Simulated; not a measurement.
# Sn2MnCo, r2SCAN: a self-consistent calculation at fixed positions

Program: an electronic-structure code (development build), plane waves with its own PAW datasets. The cell is a known structure type with other elements put in, then strained and with its atoms displaced. It was generated, and needn't be a real material.

## Input

Lengths are in Å, energies in eV and positions fractional. Keys for the starting density, mixing and convergence are left out.

```yaml
crystal:
  lattice:
    - [0.035086, 3.275421, 3.217828]
    - [3.218596, 0.054598, 3.198317]
    - [3.202259, 3.239574, 0.070934]
  atoms:
    - { symbol: Sn, position: [0.252327, 0.362863, 0.234776] }
    - { symbol: Sn, position: [0.684194, 0.771199, 0.6592] }
    - { symbol: Mn, position: [0.523555, 0.451467, 0.566747] }
    - { symbol: Co, position: [0.998467, 0.969783, 0.024331] }
kpoints:
  mp_grid: { grid: [5, 5, 5], shift: [0.0, 0.0, 0.5] }
magnetization:
  spin_polarized: false
scf:
  occupations: { method: methfessel_paxton, width: 0.1895 }
  lower_state_search: "off"
hamiltonian:
  pseudopotentials: { kind: paw }
  xc: r2scan
basis:
  ecutwfc: 500
```

## Result

- Free energy: -21107.3797 eV per cell, -5276.8449 eV per atom (its zero depends on the PAW datasets)
- Energy extrapolated to zero smearing: -21107.3818 eV per cell
- Valence electrons: 60
- k-points at the start of the run: 63
- Spin: not polarised

Electrons near each atom are the smooth valence density's integral over a sphere (radii in Å: Sn 1.40, Mn 1.40, Co 1.39). The spheres may overlap, only waves up to 11 Å⁻¹ are summed, and the values aren't ionic charges.

| Atom | Electrons |
|---|---|
| Sn 1 | 12.68 |
| Sn 2 | 12.81 |
| Mn 3 | 14.87 |
| Co 4 | 16.92 |

Long-wave Fourier components of the smooth valence density, as its integral over the cell times exp(-iG·r), in electrons:

| h k l | d, Å | Re | Im |
|---|---|---|---|
| 1 1 1 | 3.755 | 15.5 | 5.23 |
| 1 0 0 | 3.700 | -1.67 | 1.08 |
| 0 1 0 | 3.671 | -2.44 | 1.32 |
| 0 0 1 | 3.645 | -1.15 | 1.20 |
| 1 0 1 | 3.229 | 8.76 | -15.8 |
| 0 1 1 | 3.192 | 9.08 | 0.54 |
| 1 1 0 | 3.171 | 8.86 | 7.64 |
| 2 1 1 | 2.295 | 25.3 | -0.67 |
| 1 1 2 | 2.277 | 23.2 | -3.59 |
| 1 2 1 | 2.268 | 24.7 | 0.91 |
| 1 -1 0 | 2.264 | 27.9 | 1.41 |
| 1 0 -1 | 2.232 | 30.3 | 2.36 |
| 0 1 -1 | 2.231 | 24.8 | 0.94 |
| 2 1 2 | 1.963 | -3.03 | -1.23 |

This state isn't known to be the ground state.
